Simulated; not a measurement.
# Rb2SnBr6, PBE: a self-consistent calculation at fixed positions

Program: an electronic-structure code (development build), plane waves with its own PAW datasets. The cell is a known structure type with other elements put in, at an estimated volume. It was generated, and needn't be a real material.

## Input

Lengths are in Å, energies in eV and positions fractional. Keys for the starting density, mixing and convergence are left out.

```yaml
crystal:
  lattice:
    - [0.0, 5.231428, 5.231428]
    - [5.231428, 0.0, 5.231428]
    - [5.231428, 5.231428, 0.0]
  atoms:
    - { symbol: Rb, position: [0.25, 0.25, 0.25] }
    - { symbol: Rb, position: [0.75, 0.75, 0.75] }
    - { symbol: Sn, position: [0.0, 0.0, 0.0] }
    - { symbol: Br, position: [0.76, 0.24, 0.24] }
    - { symbol: Br, position: [0.24, 0.76, 0.24] }
    - { symbol: Br, position: [0.24, 0.76, 0.76] }
    - { symbol: Br, position: [0.76, 0.24, 0.76] }
    - { symbol: Br, position: [0.24, 0.24, 0.76] }
    - { symbol: Br, position: [0.76, 0.76, 0.24] }
kpoints:
  mp_grid: { grid: [3, 3, 3], shift: [0.0, 0.0, 0.0] }
magnetization:
  spin_polarized: false
scf:
  occupations: { method: gaussian, width: 0.0454 }
  lower_state_search: "off"
hamiltonian:
  pseudopotentials: { kind: paw }
  xc: pbe
basis:
  ecutwfc: 420
```

## Result

- Free energy: -29268.2304 eV per cell, -3252.0256 eV per atom (its zero depends on the PAW datasets)
- Energy extrapolated to zero smearing: -29268.2304 eV per cell
- Valence electrons: 74
- k-points at the start of the run: 4
- Spin: not polarised

Electrons near each atom are the smooth valence density's integral over a sphere (radii in Å: Rb 1.40, Sn 1.40, Br 1.40). The spheres may overlap, only waves up to 11 Å⁻¹ are summed, and the values aren't ionic charges.

| Atom | Electrons |
|---|---|
| Rb 1 | 7.44 |
| Rb 2 | 7.44 |
| Sn 3 | 12.45 |
| Br 4 | 6.15 |
| Br 5 | 6.15 |
| Br 6 | 6.15 |
| Br 7 | 6.15 |
| Br 8 | 6.15 |
| Br 9 | 6.15 |

Long-wave Fourier components of the smooth valence density, as its integral over the cell times exp(-iG·r), in electrons:

| h k l | d, Å | Re | Im |
|---|---|---|---|
| 0 0 1 | 6.041 | 13.9 | 0.00 |
| 0 1 0 | 6.041 | 13.9 | 0.00 |
| 1 0 0 | 6.041 | 13.9 | 0.00 |
| 1 1 1 | 6.041 | 13.9 | 0.00 |
| 0 1 1 | 5.231 | 8.53 | 0.00 |
| 1 0 1 | 5.231 | 8.53 | 0.00 |
| 1 1 0 | 5.231 | 8.53 | 0.00 |
| 1 2 1 | 3.699 | 11.9 | 0.00 |
| 2 1 1 | 3.699 | 11.9 | 0.00 |
| 0 1 -1 | 3.699 | 11.9 | 0.00 |
| 1 0 -1 | 3.699 | 11.9 | 0.00 |
| 1 1 2 | 3.699 | 11.9 | 0.00 |
| 1 -1 0 | 3.699 | 11.9 | 0.00 |
| 0 1 2 | 3.155 | 8.00 | 0.00 |

This state isn't known to be the ground state.
